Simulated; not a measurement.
# CH3, PBE: a self-consistent calculation at fixed positions

Program: an electronic-structure code (development build), plane waves with its own PAW datasets. The system is an isolated atom, molecule or cluster in a periodic box.

## Input

Lengths are in Å, energies in eV and positions fractional. Keys for the starting density, mixing and convergence are left out.

```yaml
crystal:
  lattice:
    - [11.513877, 0.0, 0.0]
    - [0.0, 11.694052, 0.0]
    - [0.0, 0.0, 10.559227]
  atoms:
    - { symbol: C, position: [0.482667744, 0.502271057, 0.526820384], spin: 1.0 }
    - { symbol: H, position: [0.427585905, 0.42974675, 0.486690866], spin: 0.0 }
    - { symbol: H, position: [0.482458498, 0.57025325, 0.462502265], spin: 0.0 }
    - { symbol: H, position: [0.572414095, 0.461487539, 0.537497735], spin: 0.0 }
kpoints:
  mp_grid: { grid: [1, 1, 1], shift: [0.0, 0.0, 0.0] }
magnetization:
  spin_polarized: true
scf:
  occupations: { method: gaussian, width: 0.1117 }
hamiltonian:
  pseudopotentials: { kind: paw }
  xc: pbe
basis:
  ecutwfc: 420
```

## Result

- Free energy: -296.8596 eV per cell, -74.2149 eV per atom (its zero depends on the PAW datasets)
- Energy extrapolated to zero smearing: -296.8596 eV per cell
- Valence electrons: 7
- k-points at the start of the run: 1
- Spin: collinear
- Total spin moment of the cell: about 1.0 μB

Electrons near each atom are the smooth valence density's integral over a sphere (radii in Å: C 1.06, H 0.66). The spheres may overlap, only waves up to 11 Å⁻¹ are summed, and the values aren't ionic charges. The spin moments are the program's own, from other spheres that don't overlap.

| Atom | Electrons | Spin moment, μB |
|---|---|---|
| C 1 | 4.12 | 0.16 |
| H 2 | 0.81 | 0.00 |
| H 3 | 0.92 | 0.00 |
| H 4 | 0.81 | 0.00 |

Long-wave Fourier components of the smooth valence density, as its integral over the cell times exp(-iG·r), in electrons:

| h k l | d, Å | Re | Im |
|---|---|---|---|
| 0 1 0 | 11.694 | -6.56 | -0.16 |
| 1 0 0 | 11.514 | -6.53 | -0.54 |
| 0 0 1 | 10.559 | -6.58 | 0.62 |
| 1 1 0 | 8.204 | 6.10 | 0.59 |
| 1 -1 0 | 8.204 | 6.16 | 0.39 |
| 0 1 1 | 7.837 | 6.26 | -0.45 |
| 0 1 -1 | 7.837 | 6.08 | 0.77 |
| 1 0 1 | 7.782 | 6.08 | -0.06 |
| 1 0 -1 | 7.782 | 6.21 | 1.09 |
| 1 1 1 | 6.479 | -5.77 | 0.02 |
| 1 1 -1 | 6.479 | -5.72 | -1.16 |
| 1 -1 1 | 6.479 | -5.66 | 0.18 |
| 1 -1 -1 | 6.479 | -5.94 | -0.91 |
| 0 2 0 | 5.847 | 5.40 | 0.28 |

This state isn't known to be the ground state.
